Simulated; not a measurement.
# In2V2O8, PBE: a self-consistent calculation at fixed positions

Program: an electronic-structure code (development build), plane waves with its own PAW datasets. The cell is disordered. It was generated, and needn't be a real material.

## Input

Lengths are in Å, energies in eV and positions fractional. Keys for the starting density, mixing and convergence are left out.

```yaml
crystal:
  lattice:
    - [5.000356, -0.840235, -0.490936]
    - [-1.188528, 5.160207, 0.235695]
    - [0.01995, 0.281346, 5.757512]
  atoms:
    - { symbol: In, position: [0.264234, 0.518983, 0.727252] }
    - { symbol: In, position: [0.913361, 0.379591, 0.364872] }
    - { symbol: V, position: [0.853227, 0.785834, 0.66787] }
    - { symbol: V, position: [0.45439, 0.231153, 0.069422] }
    - { symbol: O, position: [0.9892, 0.042503, 0.193573] }
    - { symbol: O, position: [0.904289, 0.250526, 0.956444] }
    - { symbol: O, position: [0.313484, 0.167933, 0.542993] }
    - { symbol: O, position: [0.38173, 0.748109, 0.069147] }
    - { symbol: O, position: [0.637706, 0.923153, 0.298421] }
    - { symbol: O, position: [0.530982, 0.557937, 0.351368] }
    - { symbol: O, position: [0.188225, 0.829462, 0.283812] }
    - { symbol: O, position: [0.339519, 0.942695, 0.78251] }
kpoints:
  mp_grid: { grid: [4, 4, 3], shift: [0.0, 0.0, 0.5] }
magnetization:
  spin_polarized: false
scf:
  occupations: { method: fermi_dirac }
  lower_state_search: "off"
hamiltonian:
  pseudopotentials: { kind: paw }
  xc: pbe
basis:
  ecutwfc: 420
```

## Result

- Free energy: -21532.4952 eV per cell, -1794.3746 eV per atom (its zero depends on the PAW datasets)
- Energy extrapolated to zero smearing: -21532.2699 eV per cell
- Valence electrons: 100
- k-points at the start of the run: 26
- Spin: not polarised

Electrons near each atom are the smooth valence density's integral over a sphere (radii in Å: In 1.40, V 1.40, O 0.95). The spheres may overlap, only waves up to 11 Å⁻¹ are summed, and the values aren't ionic charges.

| Atom | Electrons |
|---|---|
| In 1 | 11.69 |
| In 2 | 11.54 |
| V 3 | 11.59 |
| V 4 | 11.78 |
| O 5 | 5.42 |
| O 6 | 5.45 |
| O 7 | 5.41 |
| O 8 | 5.42 |
| O 9 | 5.42 |
| O 10 | 5.44 |
| O 11 | 5.42 |
| O 12 | 5.48 |

Long-wave Fourier components of the smooth valence density, as its integral over the cell times exp(-iG·r), in electrons:

| h k l | d, Å | Re | Im |
|---|---|---|---|
| 0 0 1 | 5.726 | -2.22 | -6.49 |
| 0 1 0 | 4.884 | 0.85 | -1.24 |
| 1 0 0 | 4.689 | -1.81 | -8.78 |
| 1 -1 0 | 4.292 | -0.66 | 1.91 |
| 0 1 1 | 3.825 | -1.61 | -12.7 |
| 1 0 -1 | 3.763 | -16.8 | -7.55 |
| 1 -1 -1 | 3.643 | -5.94 | -5.45 |
| 0 1 -1 | 3.616 | 14.4 | -3.44 |
| 1 0 1 | 3.507 | -0.99 | -2.72 |
| 1 -1 1 | 3.258 | -6.81 | 6.74 |
| 1 1 0 | 2.881 | -0.52 | 0.46 |
| 0 0 2 | 2.863 | -12.2 | -3.89 |
| 1 -2 0 | 2.609 | 7.39 | -14.5 |
| 1 1 -1 | 2.584 | 19.4 | 10.3 |

This state isn't known to be the ground state.
